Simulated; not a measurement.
# RhH3, a composed functional: a self-consistent calculation at fixed positions

Program: an electronic-structure code (development build), plane waves with its own PAW datasets. The system is an isolated atom, molecule or cluster in a periodic box.

## Input

Lengths are in Å, energies in eV and positions fractional. Keys for the starting density, mixing and convergence are left out.

```yaml
crystal:
  lattice:
    - [14.196111, 0.0, 0.0]
    - [0.0, 14.196111, 0.0]
    - [0.0, 0.0, 14.196111]
  atoms:
    - { symbol: Rh, position: [0.5, 0.5, 0.5] }
    - { symbol: H, position: [0.617207163, 0.5, 0.548150673] }
    - { symbol: H, position: [0.441396419, 0.60150438, 0.548150673] }
    - { symbol: H, position: [0.441396419, 0.39849562, 0.548150673] }
kpoints:
  mp_grid: { grid: [1, 1, 1], shift: [0.0, 0.0, 0.0] }
magnetization:
  spin_polarized: false
scf:
  occupations: { method: gaussian, width: 0.1881 }
  lower_state_search: "off"
hamiltonian:
  pseudopotentials: { kind: paw }
  xc: { exchange: pbe, correlation: vwn5 }
basis:
  ecutwfc: 420
```

## Result

- Free energy: -6499.6726 eV per cell, -1624.9181 eV per atom (its zero depends on the PAW datasets)
- Energy extrapolated to zero smearing: -6499.6726 eV per cell
- Valence electrons: 20
- k-points at the start of the run: 1
- Spin: not polarised

Electrons near each atom are the smooth valence density's integral over a sphere (radii in Å: Rh 1.40, H 0.66). The spheres may overlap, only waves up to 11 Å⁻¹ are summed, and the values aren't ionic charges.

| Atom | Electrons |
|---|---|
| Rh 1 | 15.92 |
| H 2 | 0.58 |
| H 3 | 0.58 |
| H 4 | 0.58 |

Long-wave Fourier components of the smooth valence density, as its integral over the cell times exp(-iG·r), in electrons:

| h k l | d, Å | Re | Im |
|---|---|---|---|
| 0 0 1 | 14.196 | -19.4 | 1.02 |
| 0 1 0 | 14.196 | -19.2 | 0.00 |
| 1 0 0 | 14.196 | -19.2 | -0.05 |
| 0 1 1 | 10.038 | 18.6 | -0.87 |
| 0 1 -1 | 10.038 | 18.6 | 0.87 |
| 1 0 1 | 10.038 | 18.6 | -0.83 |
| 1 0 -1 | 10.038 | 18.6 | 0.92 |
| 1 1 0 | 10.038 | 18.4 | -0.09 |
| 1 -1 0 | 10.038 | 18.4 | -0.09 |
| 1 1 1 | 8.196 | -17.8 | 0.83 |
| 1 1 -1 | 8.196 | -17.9 | -0.66 |
| 1 -1 1 | 8.196 | -17.8 | 0.83 |
| 1 -1 -1 | 8.196 | -17.9 | -0.66 |
| 0 0 2 | 7.098 | 17.7 | -1.80 |

This state isn't known to be the ground state.
